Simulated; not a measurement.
# Au4Re4, a composed functional: a self-consistent calculation at fixed positions

Program: an electronic-structure code (development build), plane waves with its own PAW datasets. The cell is a known structure type with other elements put in, at an estimated volume. It was generated, and needn't be a real material.

## Input

Lengths are in Å, energies in eV and positions fractional. Keys for the starting density, mixing and convergence are left out.

```yaml
crystal:
  lattice:
    - [9.6522726, 0.0, 0.0]
    - [0.0, 3.59989482, 0.0]
    - [0.1972499, 0.0, 4.03302031]
  atoms:
    - { symbol: Au, position: [0.16, 0.5, 0.482] }
    - { symbol: Au, position: [0.84, 0.5, 0.518] }
    - { symbol: Au, position: [0.34, 0.0, 0.018] }
    - { symbol: Au, position: [0.66, 0.0, 0.982] }
    - { symbol: Re, position: [0.384, 0.5, 0.621] }
    - { symbol: Re, position: [0.616, 0.5, 0.379] }
    - { symbol: Re, position: [0.116, 0.0, 0.879] }
    - { symbol: Re, position: [0.884, 0.0, 0.121] }
kpoints:
  mp_grid: { grid: [2, 5, 5], shift: [0.5, 0.5, 0.5] }
magnetization:
  spin_polarized: false
scf:
  occupations: { method: fermi_dirac, width: 0.0223 }
  lower_state_search: "off"
hamiltonian:
  pseudopotentials: { kind: paw }
  xc:
    exchange: { pbe: { weight: 1.0, kappa: 0.454, mu: 0.1486 } }
    correlation: pbesol
basis:
  ecutwfc: 420
```

## Result

- Free energy: -95212.0075 eV per cell, -11901.5009 eV per atom (its zero depends on the PAW datasets)
- Energy extrapolated to zero smearing: -95212.0018 eV per cell
- Valence electrons: 136
- k-points at the start of the run: 15
- Spin: not polarised

Electrons near each atom are the smooth valence density's integral over a sphere (radii in Å: Au 1.40, Re 1.40). The spheres may overlap, only waves up to 11 Å⁻¹ are summed, and the values aren't ionic charges.

| Atom | Electrons |
|---|---|
| Au 1 | 18.41 |
| Au 2 | 18.41 |
| Au 3 | 18.41 |
| Au 4 | 18.41 |
| Re 5 | 14.12 |
| Re 6 | 14.12 |
| Re 7 | 14.12 |
| Re 8 | 14.12 |

Long-wave Fourier components of the smooth valence density, as its integral over the cell times exp(-iG·r), in electrons:

| h k l | d, Å | Re | Im |
|---|---|---|---|
| 2 0 0 | 4.820 | -21.0 | 0.00 |
| 1 0 1 | 3.787 | 5.96 | 0.00 |
| 1 0 -1 | 3.658 | -20.4 | 0.00 |
| 1 1 0 | 3.373 | 0.20 | 0.00 |
| 1 -1 0 | 3.373 | 0.20 | 0.00 |
| 0 1 1 | 2.686 | 62.4 | 0.00 |
| 0 1 -1 | 2.686 | 62.4 | 0.00 |
| 3 0 1 | 2.575 | 43.0 | 0.00 |
| 3 0 -1 | 2.455 | 13.0 | 0.00 |
| 4 0 0 | 2.410 | -47.4 | 0.00 |
| 3 1 0 | 2.397 | 22.1 | 0.00 |
| 3 -1 0 | 2.397 | 22.1 | 0.00 |
| 2 1 1 | 2.379 | 6.88 | 0.00 |
| 2 -1 1 | 2.379 | 6.88 | 0.00 |

This state isn't known to be the ground state.
